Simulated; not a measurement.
# NH3, a composed functional: a self-consistent calculation at fixed positions

Program: an electronic-structure code (development build), plane waves with its own PAW datasets. The system is an isolated atom, molecule or cluster in a periodic box.

## Input

Lengths are in Å, energies in eV and positions fractional. Keys for the starting density, mixing and convergence are left out.

```yaml
crystal:
  lattice:
    - [10.708221, 0.0, 0.0]
    - [0.0, 10.114984, 0.0]
    - [0.0, 0.0, 10.459653]
  atoms:
    - { symbol: "N", position: [0.516943161, 0.468435707, 0.47112739] }
    - { symbol: H, position: [0.427043671, 0.499196841, 0.437192149] }
    - { symbol: H, position: [0.496792414, 0.452089522, 0.562807851] }
    - { symbol: H, position: [0.572956329, 0.547910478, 0.469970858] }
kpoints:
  mp_grid: { grid: [1, 1, 1], shift: [0.0, 0.0, 0.0] }
magnetization:
  spin_polarized: false
scf:
  occupations: { method: fermi_dirac, width: 0.0169 }
  lower_state_search: "off"
hamiltonian:
  pseudopotentials: { kind: paw }
  xc: { exchange: b88, correlation: lyp }
basis:
  ecutwfc: 420
```

## Result

- Free energy: -433.9627 eV per cell, -108.4907 eV per atom (its zero depends on the PAW datasets)
- Energy extrapolated to zero smearing: -433.9627 eV per cell
- Valence electrons: 8
- k-points at the start of the run: 1
- Spin: not polarised

Electrons near each atom are the smooth valence density's integral over a sphere (radii in Å: N 1.02, H 0.66). The spheres may overlap, only waves up to 11 Å⁻¹ are summed, and the values aren't ionic charges.

| Atom | Electrons |
|---|---|
| N 1 | 5.40 |
| H 2 | 0.87 |
| H 3 | 1.01 |
| H 4 | 0.99 |

Long-wave Fourier components of the smooth valence density, as its integral over the cell times exp(-iG·r), in electrons:

| h k l | d, Å | Re | Im |
|---|---|---|---|
| 1 0 0 | 10.708 | -7.53 | 0.56 |
| 0 0 1 | 10.460 | -7.47 | -1.14 |
| 0 1 0 | 10.115 | -7.47 | -1.09 |
| 1 0 1 | 7.482 | 7.10 | 0.50 |
| 1 0 -1 | 7.482 | 6.98 | -1.60 |
| 1 1 0 | 7.353 | 7.08 | 0.55 |
| 1 -1 0 | 7.353 | 6.99 | -1.57 |
| 0 1 1 | 7.271 | 6.88 | 2.08 |
| 0 1 -1 | 7.271 | 7.10 | -0.06 |
| 1 1 1 | 6.015 | -6.57 | -1.48 |
| 1 1 -1 | 6.015 | -6.68 | 0.51 |
| 1 -1 1 | 6.015 | -6.70 | 0.51 |
| 1 -1 -1 | 6.015 | -6.40 | 2.45 |
| 2 0 0 | 5.354 | 6.30 | -1.00 |

This state isn't known to be the ground state.
